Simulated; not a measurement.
# F6CdRb2Na, a composed functional: a self-consistent calculation at fixed positions

Program: an electronic-structure code (development build), plane waves with its own PAW datasets. The cell is a known structure type with other elements put in, then strained and with its atoms displaced. It was generated, and needn't be a real material.

## Input

Lengths are in Å, energies in eV and positions fractional. Keys for the starting density, mixing and convergence are left out.

```yaml
crystal:
  lattice:
    - [0.000164, 6.106123, -0.000739]
    - [6.112359, 0.000164, -0.002605]
    - [3.058169, 3.053685, -4.475915]
  atoms:
    - { symbol: F, position: [0.215534, 0.209626, 0.510847] }
    - { symbol: F, position: [0.801743, 0.736911, 0.442939] }
    - { symbol: Cd, position: [0.000622, 0.995958, 0.997551] }
    - { symbol: Rb, position: [0.753346, 0.222967, 0.530138] }
    - { symbol: Rb, position: [0.235641, 0.795815, 0.464188] }
    - { symbol: F, position: [0.221102, 0.231882, 0.964837] }
    - { symbol: F, position: [0.230183, 0.762931, 0.010277] }
    - { symbol: F, position: [0.768628, 0.824773, 0.999969] }
    - { symbol: F, position: [0.803113, 0.24388, 0.977308] }
    - { symbol: Na, position: [0.506951, 0.49761, 0.00237] }
kpoints:
  mp_grid: { grid: [2, 2, 3], shift: [0, 0, 0] }
magnetization:
  spin_polarized: false
scf:
  occupations: { method: fermi_dirac }
hamiltonian:
  pseudopotentials: { kind: paw }
  xc:
    exchange: hjs_pbesol
    correlation: pbesol
    exx: { coeff: 0.279, omega: 0.231 }
basis:
  ecutwfc: 420
```

## Result

The hybrid ran on the mesh above. Its free energy and density were then corrected to a 4×4×4 mesh, by adding the change that a PBEsol run showed between the two meshes.

- Free energy: -20981.0737 eV per cell, -2098.1074 eV per atom (its zero depends on the PAW datasets)
- Valence electrons: 89
- k-points at the start of the run: 8
- Spin: not polarised

Electrons near each atom are the smooth valence density's integral over a sphere (radii in Å: F 0.96, Cd 1.40, Rb 1.40, Na 1.40). The spheres may overlap, only waves up to 11 Å⁻¹ are summed, and the values aren't ionic charges.

| Atom | Electrons |
|---|---|
| F 1 | 6.74 |
| F 2 | 6.76 |
| Cd 3 | 20.18 |
| Rb 4 | 7.46 |
| Rb 5 | 7.46 |
| F 6 | 6.78 |
| F 7 | 6.74 |
| F 8 | 6.85 |
| F 9 | 6.76 |
| Na 10 | 8.26 |

Long-wave Fourier components of the smooth valence density, as its integral over the cell times exp(-iG·r), in electrons:

| h k l | d, Å | Re | Im |
|---|---|---|---|
| 0 1 1 | 5.049 | 17.6 | 0.92 |
| 0 1 0 | 5.045 | 17.6 | -0.38 |
| 1 0 1 | 5.044 | 9.87 | 0.75 |
| 1 0 0 | 5.043 | 18.2 | -0.22 |
| 0 0 1 | 4.474 | 24.7 | -0.01 |
| 1 1 1 | 4.320 | 25.8 | 2.87 |
| 1 -1 0 | 4.320 | 24.4 | -1.12 |
| 1 1 2 | 3.109 | 20.9 | -5.27 |
| 1 -1 -1 | 3.108 | 19.7 | 5.89 |
| 1 -1 1 | 3.107 | 16.2 | 5.08 |
| 1 1 0 | 3.107 | 19.4 | -1.25 |
| 0 2 1 | 3.056 | 19.2 | 7.54 |
| 2 0 1 | 3.053 | 18.5 | 0.51 |
| 0 1 2 | 2.682 | 9.30 | -0.33 |

This state isn't known to be the ground state.
